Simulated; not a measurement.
# BaAg2S2, PBE: a self-consistent calculation at fixed positions

Program: an electronic-structure code (development build), plane waves with its own PAW datasets. The cell matches entry 1509711 of the Crystallography Open Database, at 1.042 times its volume per atom.

## Input

Lengths are in Å, energies in eV and positions fractional. Keys for the starting density, mixing and convergence are left out.

```yaml
crystal:
  lattice:
    - [4.446939, 0.0, 0.0]
    - [-2.223469, 3.851165, 0.0]
    - [0.0, 0.0, 7.293953]
  atoms:
    - { symbol: Ba, position: [0.0, 0.0, 0.0] }
    - { symbol: Ag, position: [0.3333, 0.6667, 0.6225] }
    - { symbol: Ag, position: [0.6667, 0.3333, 0.3775] }
    - { symbol: S, position: [0.3333, 0.6667, 0.2529] }
    - { symbol: S, position: [0.6667, 0.3333, 0.7471] }
kpoints:
  mp_grid: { grid: [5, 5, 3], shift: [0.0, 0.0, 0.0] }
magnetization:
  spin_polarized: false
scf:
  occupations: { method: fermi_dirac }
  lower_state_search: "off"
hamiltonian:
  pseudopotentials: { kind: paw }
  xc: pbe
basis:
  ecutwfc: 420
```

## Result

- Free energy: -22939.2224 eV per cell, -4587.8445 eV per atom (its zero depends on the PAW datasets)
- Energy extrapolated to zero smearing: -22939.2219 eV per cell
- Valence electrons: 60
- k-points at the start of the run: 24
- Spin: not polarised

Electrons near each atom are the smooth valence density's integral over a sphere (radii in Å: Ba 1.40, Ag 1.40, S 1.32). The spheres may overlap, only waves up to 11 Å⁻¹ are summed, and the values aren't ionic charges.

| Atom | Electrons |
|---|---|
| Ba 1 | 7.37 |
| Ag 2 | 17.95 |
| Ag 3 | 17.95 |
| S 4 | 5.29 |
| S 5 | 5.29 |

Long-wave Fourier components of the smooth valence density, as its integral over the cell times exp(-iG·r), in electrons:

| h k l | d, Å | Re | Im |
|---|---|---|---|
| 0 0 1 | 7.294 | -17.4 | 0.00 |
| 0 1 0 | 3.851 | -13.4 | 0.00 |
| 1 0 0 | 3.851 | -13.4 | 0.00 |
| 1 -1 0 | 3.851 | -13.4 | 0.00 |
| 0 0 2 | 3.647 | -1.52 | 0.00 |
| 0 1 1 | 3.406 | 3.13 | 0.00 |
| 0 1 -1 | 3.406 | 25.1 | 0.00 |
| 1 0 1 | 3.406 | 25.1 | 0.00 |
| 1 0 -1 | 3.406 | 3.13 | 0.00 |
| 1 -1 1 | 3.406 | 3.14 | 0.00 |
| 1 -1 -1 | 3.406 | 25.1 | 0.00 |
| 0 1 2 | 2.648 | 24.2 | 0.00 |
| 0 1 -2 | 2.648 | -15.4 | 0.00 |
| 1 0 2 | 2.648 | -15.4 | 0.00 |

This state isn't known to be the ground state.
